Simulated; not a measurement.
# TiS2Ru, PBE: a self-consistent calculation at fixed positions

Program: an electronic-structure code (development build), plane waves with its own PAW datasets. The cell is a known structure type with other elements put in, at an estimated volume. It was generated, and needn't be a real material.

## Input

Lengths are in Å, energies in eV and positions fractional. Keys for the starting density, mixing and convergence are left out.

```yaml
crystal:
  lattice:
    - [3.40126954, 0.0, 0.0]
    - [-1.70063477, 2.94559101, 0.0]
    - [-1.70063477, 0.98186334, 6.65789853]
  atoms:
    - { symbol: Ti, position: [0.0, 0.0, 0.0], spin: 1, spin_axis: [1.0, 0.0, 0.0] }
    - { symbol: S, position: [0.73, 0.27, 0.19] }
    - { symbol: S, position: [0.274, 0.726, 0.822] }
    - { symbol: Ru, position: [0.155, 0.845, 0.465], spin: 2, spin_axis: [1.0, 0.0, 0.0] }
kpoints:
  mp_grid: { grid: [6, 6, 3], shift: [0.5, 0.5, 0.5] }
magnetization:
  noncollinear: true
  spin_orbit: false
  spin_spiral: { q: [-0.025, 0.244, -0.288] }
scf:
  occupations: { method: fermi_dirac }
hamiltonian:
  pseudopotentials: { kind: paw }
  xc: pbe
basis:
  ecutwfc: 420
```

## Result

- Free energy: -10183.8829 eV per cell, -2545.9707 eV per atom (its zero depends on the PAW datasets)
- Energy extrapolated to zero smearing: -10183.8137 eV per cell
- Valence electrons: 40
- k-points at the start of the run: 54
- Spin: spinor wavefunctions

Electrons near each atom are the smooth valence density's integral over a sphere (radii in Å: Ti 1.40, S 1.32, Ru 1.40). The spheres may overlap, only waves up to 11 Å⁻¹ are summed, and the values aren't ionic charges. The spin moments are the program's own, under a smooth weight round each atom that overlaps its neighbours', so an atom can show some of a neighbour's spin and they needn't add up to the total. Each is in the spiral's frame at its atom.

| Atom | Electrons | Spin moment (x, y, z), μB |
|---|---|---|
| Ti 1 | 11.63 | -0.01, 0.01, 0.00 |
| S 2 | 5.61 | 0.01, -0.01, 0.00 |
| S 3 | 5.70 | 0.00, 0.00, 0.00 |
| Ru 4 | 14.76 | 0.35, -0.01, 0.00 |

Long-wave Fourier components of the smooth valence density, as its integral over the cell times exp(-iG·r), in electrons:

| h k l | d, Å | Re | Im |
|---|---|---|---|
| 0 0 1 | 6.658 | 0.73 | -3.23 |
| 0 0 2 | 3.329 | 13.3 | 4.75 |
| 0 1 0 | 2.914 | 11.7 | 7.76 |
| 1 -1 -1 | 2.914 | 11.7 | 7.76 |
| 1 0 0 | 2.914 | 11.7 | -7.76 |
| 0 1 1 | 2.825 | -0.86 | -8.31 |
| 1 0 -1 | 2.825 | -0.86 | 8.32 |
| 1 -1 0 | 2.825 | -0.86 | -8.32 |
| 0 1 -1 | 2.537 | 3.52 | -5.38 |
| 1 0 1 | 2.537 | 3.52 | 5.38 |
| 1 -1 -2 | 2.537 | 3.53 | -5.38 |
| 0 1 2 | 2.371 | 5.00 | 7.44 |
| 1 0 -2 | 2.371 | 5.00 | -7.44 |
| 1 -1 1 | 2.371 | 5.00 | 7.44 |

This state isn't known to be the ground state.
